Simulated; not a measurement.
# Au6B2Nd2, PBE +U: a self-consistent calculation at fixed positions

Program: an electronic-structure code (development build), plane waves with its own PAW datasets. The cell is a known structure type with other elements put in, at an estimated volume. It was generated, and needn't be a real material.

## Input

Lengths are in Å, energies in eV and positions fractional. Keys for the starting density, mixing and convergence are left out.

```yaml
crystal:
  lattice:
    - [4.19229592, 4.19229592, 0.0]
    - [0.0, 4.19229592, 5.30474154]
    - [4.19229592, 0.0, 5.30474154]
  atoms:
    - { symbol: Au, position: [0.44705, 0.05295, 0.05295] }
    - { symbol: Au, position: [0.94705, 0.55295, 0.55295] }
    - { symbol: B, position: [0.169, 0.331, 0.331] }
    - { symbol: B, position: [0.669, 0.831, 0.831] }
    - { symbol: Au, position: [0.0, 0.5, 0.0] }
    - { symbol: Au, position: [0.5, 0.0, 0.5] }
    - { symbol: Au, position: [0.0, 0.0, 0.5] }
    - { symbol: Au, position: [0.5, 0.5, 0.0] }
    - { symbol: Nd, position: [0.0, 0.0, 0.0] }
    - { symbol: Nd, position: [0.5, 0.5, 0.5] }
kpoints:
  mp_grid: { grid: [4, 4, 4], shift: [0.0, 0.0, 0.0] }
magnetization:
  spin_polarized: true
scf:
  occupations: { method: fermi_dirac }
hamiltonian:
  pseudopotentials: { kind: paw }
  xc: pbe
  hubbard:
    projectors: all-electron-ortho-atomic
    sites: [{ species: Nd, l: f, u_eff: 7.33 }]
basis:
  ecutwfc: 420
```

## Result

- Free energy: -93870.8085 eV per cell, -9387.0809 eV per atom (its zero depends on the PAW datasets)
- Energy extrapolated to zero smearing: -93870.7253 eV per cell
- Valence electrons: 148
- k-points at the start of the run: 36 (the crystal's symmetry wasn't imposed)
- Spin: collinear
- Total spin moment of the cell: about 6.5 μB

Electrons near each atom are the smooth valence density's integral over a sphere (radii in Å: Au 1.40, B 1.15, Nd 1.40). The spheres may overlap, only waves up to 11 Å⁻¹ are summed, and the values aren't ionic charges. The spin moments are the program's own, from other spheres that don't overlap.

| Atom | Electrons | Spin moment, μB |
|---|---|---|
| Au 1 | 17.96 | 0.00 |
| Au 2 | 17.96 | 0.00 |
| B 3 | 2.71 | 0.00 |
| B 4 | 2.71 | 0.00 |
| Au 5 | 17.95 | 0.00 |
| Au 6 | 17.95 | 0.00 |
| Au 7 | 17.95 | 0.00 |
| Au 8 | 17.95 | 0.00 |
| Nd 9 | 11.39 | 3.05 |
| Nd 10 | 11.39 | 3.05 |

Long-wave Fourier components of the smooth valence density, as its integral over the cell times exp(-iG·r), in electrons:

| h k l | d, Å | Re | Im |
|---|---|---|---|
| 0 1 1 | 5.305 | -20.4 | -15.9 |
| 1 0 1 | 4.192 | -15.3 | 0.00 |
| 1 1 0 | 4.192 | -15.3 | 0.00 |
| 1 0 -1 | 3.289 | -4.03 | -12.9 |
| 1 1 2 | 3.289 | -4.03 | 12.9 |
| 1 -1 0 | 3.289 | -4.03 | -12.9 |
| 1 2 1 | 3.289 | -4.03 | 12.9 |
| 0 1 -1 | 2.964 | -7.98 | 0.00 |
| 2 1 1 | 2.964 | -7.98 | 0.00 |
| 0 2 2 | 2.652 | 56.4 | -22.1 |
| 0 0 2 | 2.588 | 65.5 | -10.7 |
| 0 2 0 | 2.588 | 65.6 | -10.7 |
| 2 0 0 | 2.588 | 65.6 | 10.7 |
| 2 2 2 | 2.588 | 65.6 | -10.7 |

This state isn't known to be the ground state. An open f shell has many self-consistent states, and a run often ends in a higher one.
